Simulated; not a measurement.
# FeCoLi2S4, PBE: a self-consistent calculation at fixed positions

Program: an electronic-structure code (development build), plane waves with its own PAW datasets. The cell is a known structure type with other elements put in, at an estimated volume. It was generated, and needn't be a real material.

## Input

Lengths are in Å, energies in eV and positions fractional. Keys for the starting density, mixing and convergence are left out.

```yaml
crystal:
  lattice:
    - [4.23143716, 4.29480458, 0.0]
    - [4.23143716, -4.29480458, 0.0]
    - [4.23791097, 0.0, -4.26313909]
  atoms:
    - { symbol: Fe, position: [0.0054, 0.9946, 0.5], spin: 4.0 }
    - { symbol: Co, position: [0.25505, 0.74495, 0.0], spin: 3.0 }
    - { symbol: Li, position: [0.7966, 0.2034, 0.0] }
    - { symbol: Li, position: [0.5373, 0.4627, 0.5] }
    - { symbol: S, position: [0.6156, 0.8502, 0.9741] }
    - { symbol: S, position: [0.1498, 0.3844, 0.0259] }
    - { symbol: S, position: [0.3335, 0.0803, 0.5618] }
    - { symbol: S, position: [0.9197, 0.6665, 0.4382] }
kpoints:
  mp_grid: { grid: [4, 4, 4], shift: [0.0, 0.0, 0.5] }
magnetization:
  spin_polarized: true
scf:
  occupations: { method: fermi_dirac, width: 0.0689 }
hamiltonian:
  pseudopotentials: { kind: paw }
  xc: pbe
basis:
  ecutwfc: 420
```

## Result

- Free energy: -13629.2026 eV per cell, -1703.6503 eV per atom (its zero depends on the PAW datasets)
- Energy extrapolated to zero smearing: -13629.1697 eV per cell
- Valence electrons: 63
- k-points at the start of the run: 20
- Spin: collinear
- Total spin moment of the cell: about 1.2 μB

Electrons near each atom are the smooth valence density's integral over a sphere (radii in Å: Fe 1.40, Co 1.39, Li 1.40, S 1.32). The spheres may overlap, only waves up to 11 Å⁻¹ are summed, and the values aren't ionic charges. The spin moments are the program's own, from other spheres that don't overlap.

| Atom | Electrons | Spin moment, μB |
|---|---|---|
| Fe 1 | 15.58 | 2.96 |
| Co 2 | 17.04 | -1.72 |
| Li 3 | 2.54 | -0.01 |
| Li 4 | 2.76 | 0.01 |
| S 5 | 5.40 | -0.01 |
| S 6 | 5.40 | -0.01 |
| S 7 | 5.40 | -0.01 |
| S 8 | 5.40 | -0.01 |

Long-wave Fourier components of the smooth valence density, as its integral over the cell times exp(-iG·r), in electrons:

| h k l | d, Å | Re | Im |
|---|---|---|---|
| 0 1 1 | 4.925 | -12.3 | 15.1 |
| 1 0 1 | 4.925 | -12.3 | -15.1 |
| 0 1 0 | 4.920 | 12.6 | 15.0 |
| 1 0 0 | 4.920 | 12.6 | -15.0 |
| 1 -1 0 | 4.295 | -0.36 | 0.19 |
| 0 0 1 | 4.263 | 1.64 | 0.00 |
| 1 1 1 | 4.231 | 1.60 | 0.00 |
| 1 -1 1 | 3.026 | -26.4 | 13.6 |
| 1 -1 -1 | 3.026 | -26.4 | 13.6 |
| 0 2 1 | 3.014 | -27.5 | 6.75 |
| 2 0 1 | 3.014 | -27.5 | -6.75 |
| 1 1 2 | 3.006 | 17.7 | 0.00 |
| 1 1 0 | 3.001 | 17.7 | 0.00 |
| 1 -2 -1 | 2.585 | -8.89 | 9.11 |

This state isn't known to be the ground state.
